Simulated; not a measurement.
# TeK2Cl6, PBE: a self-consistent calculation at fixed positions

Program: an electronic-structure code (development build), plane waves with its own PAW datasets. The cell is disordered. It was generated, and needn't be a real material.

## Input

Lengths are in Å, energies in eV and positions fractional. Keys for the starting density, mixing and convergence are left out.

```yaml
crystal:
  lattice:
    - [6.936227, 0.936701, -0.028217]
    - [-1.838548, 6.564084, 0.861865]
    - [0.567486, -0.506883, 5.859977]
  atoms:
    - { symbol: Te, position: [0.123596, 0.758998, 0.28883] }
    - { symbol: K, position: [0.42551, 0.490171, 0.935395] }
    - { symbol: K, position: [0.515048, 0.115708, 0.429759] }
    - { symbol: Cl, position: [0.932033, 0.019738, 0.589023] }
    - { symbol: Cl, position: [0.181401, 0.857001, 0.805752] }
    - { symbol: Cl, position: [0.778826, 0.845839, 0.080625] }
    - { symbol: Cl, position: [0.132843, 0.377549, 0.515348] }
    - { symbol: Cl, position: [0.866177, 0.619895, 0.677154] }
    - { symbol: Cl, position: [0.928039, 0.375286, 0.146273] }
kpoints:
  mp_grid: { grid: [3, 3, 3], shift: [0.5, 0.0, 0.5] }
magnetization:
  spin_polarized: false
scf:
  occupations: { method: fermi_dirac }
  lower_state_search: "off"
hamiltonian:
  pseudopotentials: { kind: paw }
  xc: pbe
basis:
  ecutwfc: 420
```

## Result

- Free energy: -16536.0031 eV per cell, -1837.3337 eV per atom (its zero depends on the PAW datasets)
- Energy extrapolated to zero smearing: -16535.8951 eV per cell
- Valence electrons: 76
- k-points at the start of the run: 14
- Spin: not polarised

Electrons near each atom are the smooth valence density's integral over a sphere (radii in Å: Te 1.40, K 1.40, Cl 1.28). The spheres may overlap, only waves up to 11 Å⁻¹ are summed, and the values aren't ionic charges.

| Atom | Electrons |
|---|---|
| Te 1 | 13.67 |
| K 2 | 7.79 |
| K 3 | 7.79 |
| Cl 4 | 6.08 |
| Cl 5 | 6.13 |
| Cl 6 | 6.09 |
| Cl 7 | 6.10 |
| Cl 8 | 6.08 |
| Cl 9 | 6.08 |

Long-wave Fourier components of the smooth valence density, as its integral over the cell times exp(-iG·r), in electrons:

| h k l | d, Å | Re | Im |
|---|---|---|---|
| 1 0 0 | 6.909 | 18.8 | -6.67 |
| 0 1 0 | 6.803 | -1.01 | 13.1 |
| 0 0 1 | 5.888 | -5.76 | -6.29 |
| 1 -1 0 | 5.226 | -5.31 | -8.73 |
| 1 0 1 | 4.677 | -8.28 | -0.77 |
| 1 1 0 | 4.541 | 4.26 | 15.0 |
| 0 1 1 | 4.515 | -5.33 | 4.33 |
| 0 1 -1 | 4.391 | -10.9 | 7.98 |
| 1 0 -1 | 4.309 | -3.76 | 7.25 |
| 1 -1 1 | 3.991 | 6.05 | 17.4 |
| 1 -1 -1 | 3.831 | 10.1 | -8.85 |
| 1 1 1 | 3.730 | 13.6 | -3.88 |
| 1 1 -1 | 3.475 | 0.43 | -4.73 |
| 2 0 0 | 3.454 | 6.37 | -2.07 |

This state isn't known to be the ground state.
